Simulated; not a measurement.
# Cm2As2, PBE +U: a self-consistent calculation at fixed positions

Program: an electronic-structure code (development build), plane waves with its own PAW datasets. The cell matches entry 1008976 of the Crystallography Open Database, at 1.009 times its volume per atom.

## Input

Lengths are in Å, energies in eV and positions fractional. Keys for the starting density, mixing and convergence are left out.

```yaml
crystal:
  lattice:
    - [2.95893902, 2.95893902, 5.91787803]
    - [-2.95893902, 2.95893902, 0.0]
    - [2.95893902, 2.95893902, 0.0]
  atoms:
    - { symbol: Cm, position: [0.0, 0.5, 0.5] }
    - { symbol: Cm, position: [0.5, 0.0, 0.5] }
    - { symbol: As, position: [0.0, 0.0, 0.0] }
    - { symbol: As, position: [0.5, 0.5, 0.0] }
kpoints:
  mp_grid: { grid: [3, 4, 5], shift: [0.0, 0.5, 0.5] }
magnetization:
  spin_polarized: true
scf:
  occupations: { method: fermi_dirac }
hamiltonian:
  pseudopotentials: { kind: paw }
  xc: pbe
  hubbard:
    projectors: all-electron-ortho-atomic
    sites: [{ species: Cm, l: f, u_eff: 3.49 }]
basis:
  ecutwfc: 420
```

## Result

- Free energy: -42105.7317 eV per cell, -10526.4329 eV per atom (its zero depends on the PAW datasets)
- Energy extrapolated to zero smearing: -42105.7241 eV per cell
- Valence electrons: 66
- k-points at the start of the run: 16
- Spin: collinear
- Total spin moment of the cell: about 14.0 μB

Electrons near each atom are the smooth valence density's integral over a sphere (radii in Å: Cm 1.40, As 1.40). The spheres may overlap, only waves up to 11 Å⁻¹ are summed, and the values aren't ionic charges. The spin moments are the program's own, from other spheres that don't overlap.

| Atom | Electrons | Spin moment, μB |
|---|---|---|
| Cm 1 | 15.29 | 6.83 |
| Cm 2 | 15.29 | 6.83 |
| As 3 | 14.27 | -0.13 |
| As 4 | 14.27 | -0.13 |

Long-wave Fourier components of the smooth valence density, as its integral over the cell times exp(-iG·r), in electrons:

| h k l | d, Å | Re | Im |
|---|---|---|---|
| 0 0 1 | 3.417 | 0.46 | 0.00 |
| 1 1 0 | 3.417 | 0.46 | 0.00 |
| 1 -1 0 | 3.417 | 0.46 | 0.00 |
| 2 0 1 | 3.417 | 0.46 | 0.00 |
| 1 1 1 | 2.959 | 38.8 | 0.00 |
| 1 -1 1 | 2.959 | 38.8 | 0.00 |
| 2 0 0 | 2.959 | 38.8 | 0.00 |
| 0 2 0 | 2.092 | 26.7 | 0.00 |
| 2 0 2 | 2.092 | 26.7 | 0.00 |
| 1 1 -1 | 2.092 | 26.7 | 0.00 |
| 1 -1 -1 | 2.092 | 26.7 | 0.00 |
| 3 1 1 | 2.092 | 26.7 | 0.00 |
| 3 -1 1 | 2.092 | 26.7 | 0.00 |
| 0 2 1 | 1.784 | 3.78 | 0.00 |

This state isn't known to be the ground state. An open f shell has many self-consistent states, and a run often ends in a higher one.
